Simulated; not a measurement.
# Cd2KF5V, PBE: a self-consistent calculation at fixed positions

Program: an electronic-structure code (development build), plane waves with its own PAW datasets. The cell is a crystal's, with a point defect. It was generated, and needn't be a real material.

## Input

Lengths are in Å, energies in eV and positions fractional. Keys for the starting density, mixing and convergence are left out.

```yaml
crystal:
  lattice:
    - [0.041478, 4.209636, 4.077009]
    - [4.15388, 0.066729, 4.051758]
    - [4.21757, 4.248075, 0.003039]
  atoms:
    - { symbol: Cd, position: [0.23343, 0.267187, 0.243672] }
    - { symbol: Cd, position: [0.726816, 0.751158, 0.759803] }
    - { symbol: K, position: [0.496788, 0.503785, 0.519459] }
    - { symbol: F, position: [0.74357, 0.218608, 0.248453] }
    - { symbol: F, position: [0.227047, 0.76818, 0.785111] }
    - { symbol: F, position: [0.778799, 0.18358, 0.812989] }
    - { symbol: F, position: [0.264129, 0.223475, 0.755397] }
    - { symbol: F, position: [0.771775, 0.761814, 0.267014] }
    - { symbol: V, position: [0.013566, 0.027362, 0.986243] }
kpoints:
  mp_grid: { grid: [4, 4, 4], shift: [0.5, 0.0, 0.0] }
magnetization:
  spin_polarized: false
scf:
  occupations: { method: fermi_dirac }
  lower_state_search: "off"
hamiltonian:
  pseudopotentials: { kind: paw }
  xc: pbe
total_charge: -2
basis:
  ecutwfc: 420
```

## Result

- Free energy: -24984.1343 eV per cell, -2776.0149 eV per atom (its zero depends on the PAW datasets)
- Energy extrapolated to zero smearing: -24983.9598 eV per cell
- Valence electrons: 99
- k-points at the start of the run: 32
- Spin: not polarised

Electrons near each atom are the smooth valence density's integral over a sphere (radii in Å: Cd 1.40, K 1.40, F 0.96, V 1.40). The spheres may overlap, only waves up to 11 Å⁻¹ are summed, and the values aren't ionic charges.

| Atom | Electrons |
|---|---|
| Cd 1 | 18.79 |
| Cd 2 | 18.80 |
| K 3 | 8.32 |
| F 4 | 6.77 |
| F 5 | 6.78 |
| F 6 | 6.82 |
| F 7 | 6.82 |
| F 8 | 6.76 |
| V 9 | 13.56 |

Long-wave Fourier components of the smooth valence density, as its integral over the cell times exp(-iG·r), in electrons:

| h k l | d, Å | Re | Im |
|---|---|---|---|
| 1 1 1 | 4.822 | 10.3 | 5.16 |
| 0 0 1 | 4.817 | 8.83 | 7.36 |
| 1 0 0 | 4.760 | 5.06 | 5.17 |
| 0 1 0 | 4.721 | 7.85 | -7.05 |
| 1 0 1 | 4.194 | 3.78 | -3.32 |
| 0 1 1 | 4.164 | -9.19 | 0.98 |
| 1 1 0 | 4.063 | -9.73 | -0.80 |
| 1 1 2 | 2.993 | 35.6 | 0.72 |
| 2 1 1 | 2.928 | 34.2 | 7.88 |
| 1 -1 0 | 2.919 | 34.7 | 6.48 |
| 1 0 -1 | 2.916 | 23.1 | 2.40 |
| 0 1 -1 | 2.908 | 35.3 | -6.34 |
| 1 2 1 | 2.900 | 23.7 | -1.80 |
| 2 1 2 | 2.541 | 4.99 | -4.56 |

This state isn't known to be the ground state.
